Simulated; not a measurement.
# S2Nb, a composed functional: a self-consistent calculation at fixed positions

Program: an electronic-structure code (development build), plane waves with its own PAW datasets. The cell is strained, with displaced atoms. It was generated, and needn't be a real material.

## Input

Lengths are in Å, energies in eV and positions fractional. Keys for the starting density, mixing and convergence are left out.

```yaml
crystal:
  lattice:
    - [3.351898, 0.00198, -0.004296]
    - [1.674213, -2.93808, -0.002176]
    - [0.019215, -0.000143, -14.997163]
  atoms:
    - { symbol: S, position: [0.256684, 0.471273, 0.400606] }
    - { symbol: S, position: [0.262409, 0.460816, 0.596531] }
    - { symbol: Nb, position: [0.908609, 0.14748, 0.49282] }
kpoints:
  mp_grid: { grid: [6, 6, 2], shift: [0.0, 0.0, 0.5] }
magnetization:
  spin_polarized: false
scf:
  occupations: { method: fermi_dirac }
  lower_state_search: "off"
hamiltonian:
  pseudopotentials: { kind: paw }
  xc: { exchange: { slater: 0.16, rpbe: 0.84 }, correlation: lyp }
basis:
  ecutwfc: 420
```

## Result

- Free energy: -6330.5807 eV per cell, -2110.1936 eV per atom (its zero depends on the PAW datasets)
- Energy extrapolated to zero smearing: -6330.5371 eV per cell
- Valence electrons: 25
- k-points at the start of the run: 36
- Spin: not polarised

Electrons near each atom are the smooth valence density's integral over a sphere (radii in Å: S 1.32, Nb 1.40). The spheres may overlap, only waves up to 11 Å⁻¹ are summed, and the values aren't ionic charges.

| Atom | Electrons |
|---|---|
| S 1 | 5.59 |
| S 2 | 5.43 |
| Nb 3 | 11.60 |

Long-wave Fourier components of the smooth valence density, as the integral over the cell of the density times exp(-iG·r), in electrons:

| h k l | d, Å | Re | Im |
|---|---|---|---|
| 0 0 1 | 14.997 | -22.0 | -0.64 |
| 0 0 2 | 7.499 | 14.9 | 1.08 |
| 0 0 3 | 4.999 | -7.42 | -1.27 |
| 0 0 4 | 3.749 | 2.75 | 1.30 |
| 0 0 5 | 2.999 | -1.40 | -1.28 |
| 0 1 0 | 2.939 | -1.06 | -6.39 |
| 1 0 0 | 2.913 | 5.20 | -1.49 |
| 1 1 0 | 2.910 | 5.38 | 2.74 |
| 0 1 1 | 2.884 | -0.05 | 5.93 |
| 0 1 -1 | 2.884 | 0.25 | 6.16 |
| 1 0 1 | 2.861 | -5.02 | 0.23 |
| 1 0 -1 | 2.859 | -5.25 | 0.81 |
| 1 1 1 | 2.858 | -5.45 | -2.06 |
| 1 1 -1 | 2.856 | -5.34 | -1.44 |

This state isn't known to be the ground state.
